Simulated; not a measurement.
# CuN2Br2O4Cl2Cd2Bi2, LDA: a self-consistent calculation at fixed positions

Program: an electronic-structure code (development build), plane waves with its own PAW datasets. The cell is a stack of two films. It was generated, and needn't be a real material.

## Input

Lengths are in Å, energies in eV and positions fractional. Keys for the starting density, mixing and convergence are left out.

```yaml
crystal:
  lattice:
    - [5.871304, 0.010103, 0.000886]
    - [-0.006887, -3.987382, 0.018146]
    - [0.00207, -0.062185, 13.848637]
  atoms:
    - { symbol: Cu, position: [0.912125, 0.196883, 0.202112] }
    - { symbol: "N", position: [0.161529, 0.19489, 0.09989] }
    - { symbol: "N", position: [0.64996, 0.209306, 0.301192] }
    - { symbol: Br, position: [0.138782, 0.703514, 0.293406] }
    - { symbol: Br, position: [0.688496, 0.708787, 0.106327] }
    - { symbol: O, position: [0.236487, 0.5075, 0.734417] }
    - { symbol: O, position: [0.147582, 0.006661, 0.886129] }
    - { symbol: O, position: [0.406499, 0.520155, 0.473873] }
    - { symbol: O, position: [0.243814, 0.001051, 0.587598] }
    - { symbol: Cl, position: [0.774822, 0.014813, 0.710955] }
    - { symbol: Cl, position: [0.60843, 0.505762, 0.915465] }
    - { symbol: Cd, position: [0.380316, 0.013243, 0.75426] }
    - { symbol: Cd, position: [0.012044, 0.515488, 0.861208] }
    - { symbol: Bi, position: [0.106026, 0.515317, 0.5811] }
    - { symbol: Bi, position: [0.534764, 0.013878, 0.477287] }
kpoints:
  mp_grid: { grid: [3, 5, 2], shift: [0.5, 0.5, 0.0] }
magnetization:
  spin_polarized: false
scf:
  occupations: { method: cold, width: 0.0188 }
  lower_state_search: "off"
hamiltonian:
  pseudopotentials: { kind: paw }
  xc: lda
basis:
  ecutwfc: 420
```

## Result

- Free energy: -57393.9683 eV per cell, -3826.2646 eV per atom (its zero depends on the PAW datasets)
- Energy extrapolated to zero smearing: -57393.9678 eV per cell
- Valence electrons: 151
- k-points at the start of the run: 16
- Spin: not polarised

Electrons near each atom are the smooth valence density's integral over a sphere (radii in Å: Cu 1.40, N 1.02, Br 1.40, O 0.95, Cl 1.28, Cd 1.40, Bi 1.40). The spheres may overlap, only waves up to 11 Å⁻¹ are summed, and the values aren't ionic charges.

| Atom | Electrons |
|---|---|
| Cu 1 | 18.39 |
| N 2 | 4.11 |
| N 3 | 4.24 |
| Br 4 | 5.89 |
| Br 5 | 5.79 |
| O 6 | 5.59 |
| O 7 | 5.44 |
| O 8 | 5.66 |
| O 9 | 5.68 |
| Cl 10 | 6.19 |
| Cl 11 | 6.07 |
| Cd 12 | 18.83 |
| Cd 13 | 18.78 |
| Bi 14 | 12.82 |
| Bi 15 | 12.75 |

Long-wave Fourier components of the smooth valence density, as its integral over the cell times exp(-iG·r), in electrons:

| h k l | d, Å | Re | Im |
|---|---|---|---|
| 0 0 1 | 13.848 | -4.99 | 25.4 |
| 0 0 2 | 6.924 | -22.4 | 1.14 |
| 1 0 0 | 5.871 | 14.1 | -17.8 |
| 1 0 1 | 5.406 | 50.6 | 6.69 |
| 1 0 -1 | 5.405 | -7.78 | 18.7 |
| 0 0 3 | 4.616 | -37.4 | 9.49 |
| 1 0 2 | 4.479 | -15.0 | -5.53 |
| 1 0 -2 | 4.477 | -15.2 | 5.01 |
| 0 1 0 | 3.987 | 5.44 | -13.8 |
| 0 1 1 | 3.841 | -22.6 | -7.15 |
| 0 1 -1 | 3.822 | 5.16 | -0.33 |
| 1 0 3 | 3.629 | -16.9 | 37.0 |
| 1 0 -3 | 3.628 | -6.78 | -38.5 |
| 0 1 2 | 3.469 | -22.9 | 0.63 |

This state isn't known to be the ground state.
